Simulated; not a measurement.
# Nb3Si6, r2SCAN: a self-consistent calculation at fixed positions

Program: an electronic-structure code (development build), plane waves with its own PAW datasets. The cell is a slab in vacuum. It was generated, and needn't be a real material.

## Input

Lengths are in Å, energies in eV and positions fractional. Keys for the starting density, mixing and convergence are left out.

```yaml
crystal:
  lattice:
    - [6.755467, 0.0, 0.0]
    - [-0.010094, 4.848217, 0.0]
    - [0.0, 0.0, 16.407922]
  atoms:
    - { symbol: Nb, position: [0.518813, 0.839714, 0.192477] }
    - { symbol: Nb, position: [0.832568, 0.661016, 0.063487] }
    - { symbol: Nb, position: [0.151561, 0.415313, 0.204187] }
    - { symbol: Si, position: [0.497915, 0.360055, 0.107737] }
    - { symbol: Si, position: [0.870619, 0.050838, 0.140582] }
    - { symbol: Si, position: [0.185686, 0.858144, 0.097617] }
    - { symbol: Si, position: [0.480432, 0.903573, 0.000725] }
    - { symbol: Si, position: [0.833207, 0.649432, 0.20752] }
    - { symbol: Si, position: [0.1484, 0.395093, 0.011812] }
kpoints:
  mp_grid: { grid: [3, 4, 1], shift: [0.0, 0.5, 0.0] }
magnetization:
  spin_polarized: false
scf:
  occupations: { method: fermi_dirac }
  lower_state_search: "off"
hamiltonian:
  pseudopotentials: { kind: paw }
  xc: r2scan
basis:
  ecutwfc: 500
```

## Result

- Free energy: -17516.1678 eV per cell, -1946.2409 eV per atom (its zero depends on the PAW datasets)
- Energy extrapolated to zero smearing: -17516.0344 eV per cell
- Valence electrons: 63
- k-points at the start of the run: 6
- Spin: not polarised

Electrons near each atom are the smooth valence density's integral over a sphere (radii in Å: Nb 1.40, Si 1.40). The spheres may overlap, only waves up to 11 Å⁻¹ are summed, and the values aren't ionic charges.

| Atom | Electrons |
|---|---|
| Nb 1 | 11.30 |
| Nb 2 | 11.59 |
| Nb 3 | 11.15 |
| Si 4 | 3.16 |
| Si 5 | 3.75 |
| Si 6 | 3.41 |
| Si 7 | 2.90 |
| Si 8 | 3.95 |
| Si 9 | 2.96 |

Long-wave Fourier components of the smooth valence density, as its integral over the cell times exp(-iG·r), in electrons:

| h k l | d, Å | Re | Im |
|---|---|---|---|
| 0 0 1 | 16.408 | 37.0 | -40.5 |
| 0 0 2 | 8.204 | -5.47 | -34.8 |
| 1 0 0 | 6.755 | 1.54 | 1.28 |
| 1 0 1 | 6.247 | 1.03 | 3.63 |
| 1 0 -1 | 6.247 | 3.16 | 3.74 |
| 0 0 3 | 5.469 | -14.7 | -3.35 |
| 1 0 2 | 5.215 | 6.37 | 5.31 |
| 1 0 -2 | 5.215 | 0.33 | 7.78 |
| 0 1 0 | 4.848 | -7.57 | 13.0 |
| 0 1 1 | 4.649 | 3.32 | 14.1 |
| 0 1 -1 | 4.649 | -11.5 | 4.03 |
| 1 0 3 | 4.251 | 12.3 | -0.51 |
| 1 0 -3 | 4.251 | -5.41 | 7.73 |
| 0 1 2 | 4.174 | 8.75 | 5.64 |

This state isn't known to be the ground state.
